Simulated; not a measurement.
# K4PbCd2, LDA with spin-orbit coupling: a self-consistent calculation at fixed positions

Program: an electronic-structure code (development build), plane waves with its own PAW datasets. The cell is a crystal's, with a point defect. It was generated, and needn't be a real material.

## Input

Lengths are in Å, energies in eV and positions fractional. Keys for the starting density, mixing and convergence are left out.

```yaml
crystal:
  lattice:
    - [-6.13839, 0.246095, -0.106075]
    - [0.253869, -4.239967, 5.356154]
    - [-0.073928, 4.304832, 5.407087]
  atoms:
    - { symbol: K, position: [0.729382, 0.307859, 0.022153] }
    - { symbol: K, position: [0.260928, 0.977102, 0.290748] }
    - { symbol: K, position: [0.734159, 0.927279, 0.663133] }
    - { symbol: K, position: [0.196052, 0.702209, 0.967275] }
    - { symbol: Pb, position: [0.717993, 0.746067, 0.205741] }
    - { symbol: Cd, position: [0.965687, 0.463351, 0.480569] }
    - { symbol: Cd, position: [0.450774, 0.544115, 0.454357] }
kpoints:
  mp_grid: { grid: [3, 3, 3], shift: [0.5, 0.0, 0.5] }
magnetization:
  noncollinear: true
  spin_orbit: true
scf:
  occupations: { method: fermi_dirac }
hamiltonian:
  pseudopotentials: { kind: paw_fr }
  xc: lda
basis:
  ecutwfc: 420
```

## Result

- Free energy: -33864.7301 eV per cell, -4837.8186 eV per atom (its zero depends on the PAW datasets)
- Energy extrapolated to zero smearing: -33864.6569 eV per cell
- Valence electrons: 90
- k-points at the start of the run: 14
- Spin: spinor wavefunctions, with every site's spin moment under 0.01 μB

Electrons near each atom are the smooth valence density's integral over a sphere (radii in Å: K 1.40, Pb 1.40, Cd 1.40). The spheres may overlap, only waves up to 11 Å⁻¹ are summed, and the values aren't ionic charges.

| Atom | Electrons |
|---|---|
| K 1 | 7.82 |
| K 2 | 7.85 |
| K 3 | 7.83 |
| K 4 | 7.84 |
| Pb 5 | 12.31 |
| Cd 6 | 18.68 |
| Cd 7 | 18.86 |

Long-wave Fourier components of the smooth valence density, as its integral over the cell times exp(-iG·r), in electrons:

| h k l | d, Å | Re | Im |
|---|---|---|---|
| 0 0 1 | 6.727 | -23.2 | -19.6 |
| 0 1 0 | 6.636 | -26.2 | 17.7 |
| 1 0 0 | 6.122 | -1.65 | 10.5 |
| 0 1 1 | 5.379 | 31.1 | 6.36 |
| 1 -1 0 | 4.697 | -3.98 | 7.86 |
| 1 0 1 | 4.621 | -0.68 | 7.90 |
| 1 0 -1 | 4.439 | 1.13 | -2.02 |
| 1 1 0 | 4.325 | 0.18 | -7.33 |
| 0 1 -1 | 4.262 | 14.8 | -4.52 |
| 1 -1 -1 | 4.112 | 0.52 | -4.50 |
| 1 1 1 | 3.973 | -5.30 | 9.88 |
| 1 -1 1 | 3.634 | -12.8 | -19.9 |
| 1 1 -1 | 3.376 | 20.6 | 3.54 |
| 0 0 2 | 3.364 | 21.9 | 5.29 |

This state isn't known to be the ground state.
